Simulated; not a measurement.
# Zn3Ga2, a composed functional: a self-consistent calculation at fixed positions

Program: an electronic-structure code (development build), plane waves with its own PAW datasets. The cell is a known structure type with other elements put in, then strained and with its atoms displaced. It was generated, and needn't be a real material.

## Input

Lengths are in Å, energies in eV and positions fractional. Keys for the starting density, mixing and convergence are left out.

```yaml
crystal:
  lattice:
    - [4.205321, 0.030511, 0.038293]
    - [-2.076237, 3.649024, -0.006279]
    - [0.06054, 0.023491, 6.763641]
  atoms:
    - { symbol: Zn, position: [0.312106, 0.643656, 0.626406] }
    - { symbol: Zn, position: [0.689481, 0.334173, 0.353974] }
    - { symbol: Ga, position: [0.326189, 0.647451, 0.241251] }
    - { symbol: Ga, position: [0.659275, 0.348335, 0.760525] }
    - { symbol: Zn, position: [0.993385, 0.996155, 0.997692] }
kpoints:
  mp_grid: { grid: [5, 5, 3], shift: [0.0, 0.5, 0.5] }
magnetization:
  spin_polarized: false
scf:
  occupations: { method: fermi_dirac }
  lower_state_search: "off"
hamiltonian:
  pseudopotentials: { kind: paw }
  xc: { exchange: r2scan, correlation: pbesol }
basis:
  ecutwfc: 500
```

## Result

- Free energy: -17581.0231 eV per cell, -3516.2046 eV per atom (its zero depends on the PAW datasets)
- Energy extrapolated to zero smearing: -17580.9981 eV per cell
- Valence electrons: 62
- k-points at the start of the run: 38
- Spin: not polarised

Electrons near each atom are the smooth valence density's integral over a sphere (radii in Å: Zn 1.40, Ga 1.40). The spheres may overlap, only waves up to 11 Å⁻¹ are summed, and the values aren't ionic charges.

| Atom | Electrons |
|---|---|
| Zn 1 | 11.22 |
| Zn 2 | 11.21 |
| Ga 3 | 12.02 |
| Ga 4 | 11.92 |
| Zn 5 | 10.91 |

Long-wave Fourier components of the smooth valence density, as its integral over the cell times exp(-iG·r), in electrons:

| h k l | d, Å | Re | Im |
|---|---|---|---|
| 0 0 1 | 6.763 | -1.98 | -0.74 |
| 1 0 0 | 3.670 | -7.67 | -0.04 |
| 0 1 0 | 3.664 | -13.0 | -0.65 |
| 1 -1 0 | 3.624 | -8.96 | 0.67 |
| 0 0 2 | 3.381 | -12.7 | 0.18 |
| 1 0 1 | 3.252 | 8.46 | 0.76 |
| 0 1 1 | 3.231 | 18.8 | -0.14 |
| 0 1 -1 | 3.212 | 10.3 | -0.08 |
| 1 -1 1 | 3.211 | 20.7 | 0.80 |
| 1 0 -1 | 3.200 | 16.4 | 1.57 |
| 1 -1 -1 | 3.179 | 8.23 | -3.00 |
| 1 0 2 | 2.511 | 1.00 | -0.79 |
| 0 1 2 | 2.493 | 31.8 | 3.03 |
| 1 -1 2 | 2.488 | 29.3 | 1.16 |

This state isn't known to be the ground state.
